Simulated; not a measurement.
# Pb2I2F2, BLYP: a self-consistent calculation at fixed positions

Program: an electronic-structure code (development build), plane waves with its own PAW datasets. The cell is strained, with displaced atoms. It was generated, and needn't be a real material.

## Input

Lengths are in Å, energies in eV and positions fractional. Keys for the starting density, mixing and convergence are left out.

```yaml
crystal:
  lattice:
    - [4.271759, 0.023108, -0.03623]
    - [0.023108, 4.353363, -0.175488]
    - [-0.075241, -0.364443, 9.215975]
  atoms:
    - { symbol: Pb, position: [0.224845, 0.2484, 0.146103] }
    - { symbol: Pb, position: [0.730306, 0.756952, 0.844284] }
    - { symbol: I, position: [0.260251, 0.236977, 0.664499] }
    - { symbol: I, position: [0.765203, 0.756278, 0.334181] }
    - { symbol: F, position: [0.712079, 0.213311, 0.003415] }
    - { symbol: F, position: [0.251497, 0.758828, 0.00705] }
kpoints:
  mp_grid: { grid: [4, 4, 2], shift: [0.0, 0.0, 0.0] }
magnetization:
  spin_polarized: false
scf:
  occupations: { method: fermi_dirac, width: 0.0895 }
  lower_state_search: "off"
hamiltonian:
  pseudopotentials: { kind: paw }
  xc: blyp
basis:
  ecutwfc: 420
```

## Result

- Free energy: -40555.8718 eV per cell, -6759.3120 eV per atom (its zero depends on the PAW datasets)
- Energy extrapolated to zero smearing: -40555.8718 eV per cell
- Valence electrons: 76
- k-points at the start of the run: 20
- Spin: not polarised

Electrons near each atom are the smooth valence density's integral over a sphere (radii in Å: Pb 1.40, I 1.40, F 0.96). The spheres may overlap, only waves up to 11 Å⁻¹ are summed, and the values aren't ionic charges.

| Atom | Electrons |
|---|---|
| Pb 1 | 11.75 |
| Pb 2 | 11.75 |
| I 3 | 15.09 |
| I 4 | 15.10 |
| F 5 | 6.69 |
| F 6 | 6.68 |

Long-wave Fourier components of the smooth valence density, as its integral over the cell times exp(-iG·r), in electrons:

| h k l | d, Å | Re | Im |
|---|---|---|---|
| 0 0 1 | 9.193 | 12.3 | -0.11 |
| 0 0 2 | 4.596 | -6.82 | -1.32 |
| 0 1 0 | 4.343 | 3.85 | 0.20 |
| 1 0 0 | 4.271 | -0.81 | -0.15 |
| 0 1 -1 | 4.053 | -5.17 | -0.93 |
| 1 0 -1 | 3.897 | -7.59 | 3.26 |
| 1 0 1 | 3.850 | 4.68 | -4.24 |
| 0 1 1 | 3.811 | 7.51 | 0.41 |
| 0 1 -2 | 3.290 | 35.0 | -0.70 |
| 1 0 -2 | 3.154 | 31.7 | -0.66 |
| 1 0 2 | 3.104 | -34.3 | -1.67 |
| 0 0 3 | 3.064 | 17.1 | -2.18 |
| 1 1 0 | 3.060 | -25.0 | 1.50 |
| 0 1 2 | 3.038 | -31.0 | -1.13 |

This state isn't known to be the ground state.
